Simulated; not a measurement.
# AuCl3ITl2, r2SCAN: a self-consistent calculation at fixed positions

Program: an electronic-structure code (development build), plane waves with its own PAW datasets. The cell is a crystal's, with a point defect. It was generated, and needn't be a real material.

## Input

Lengths are in Å, energies in eV and positions fractional. Keys for the starting density, mixing and convergence are left out.

```yaml
crystal:
  lattice:
    - [7.640688, 0.056438, 0.032078]
    - [0.056438, 7.783196, 0.10644]
    - [0.019176, 0.063629, 4.457193]
  atoms:
    - { symbol: Au, position: [0.998489, 0.980295, 0.035603] }
    - { symbol: Cl, position: [0.21021, 0.245109, 0.014773] }
    - { symbol: Cl, position: [0.761759, 0.212968, 0.995289] }
    - { symbol: Cl, position: [0.766393, 0.762878, 0.965346] }
    - { symbol: I, position: [0.226392, 0.769565, 0.971501] }
    - { symbol: Tl, position: [0.008422, 0.497799, 0.491015] }
    - { symbol: Tl, position: [0.516844, 0.994633, 0.518916] }
kpoints:
  mp_grid: { grid: [3, 3, 4], shift: [0.0, 0.5, 0.5] }
magnetization:
  spin_polarized: false
scf:
  occupations: { method: gaussian, width: 0.0925 }
  lower_state_search: "off"
hamiltonian:
  pseudopotentials: { kind: paw }
  xc: r2scan
basis:
  ecutwfc: 500
```

## Result

- Free energy: -46863.6883 eV per cell, -6694.8126 eV per atom (its zero depends on the PAW datasets)
- Energy extrapolated to zero smearing: -46863.6760 eV per cell
- Valence electrons: 83
- k-points at the start of the run: 18
- Spin: not polarised

Electrons near each atom are the smooth valence density's integral over a sphere (radii in Å: Au 1.40, Cl 1.28, I 1.40, Tl 1.40). The spheres may overlap, only waves up to 11 Å⁻¹ are summed, and the values aren't ionic charges.

| Atom | Electrons |
|---|---|
| Au 1 | 17.85 |
| Cl 2 | 6.13 |
| Cl 3 | 6.16 |
| Cl 4 | 6.16 |
| I 5 | 15.22 |
| Tl 6 | 11.10 |
| Tl 7 | 11.09 |

Long-wave Fourier components of the smooth valence density, as its integral over the cell times exp(-iG·r), in electrons:

| h k l | d, Å | Re | Im |
|---|---|---|---|
| 0 1 0 | 7.780 | 21.4 | 11.5 |
| 1 0 0 | 7.640 | 22.5 | -8.03 |
| 1 1 0 | 5.491 | 4.02 | 4.02 |
| 1 -1 0 | 5.412 | -12.3 | -0.74 |
| 0 0 1 | 4.456 | 24.2 | 0.36 |
| 0 1 1 | 3.914 | 13.6 | 7.57 |
| 0 2 0 | 3.890 | 5.40 | 5.65 |
| 1 0 1 | 3.863 | 17.7 | -11.7 |
| 1 0 -1 | 3.835 | 16.7 | -3.25 |
| 0 1 -1 | 3.821 | 19.5 | 9.82 |
| 2 0 0 | 3.820 | 5.94 | -6.62 |
| 1 1 1 | 3.504 | 35.8 | -0.38 |
| 1 2 0 | 3.487 | 13.0 | 10.8 |
| 1 -1 -1 | 3.463 | 21.5 | 0.88 |

This state isn't known to be the ground state.
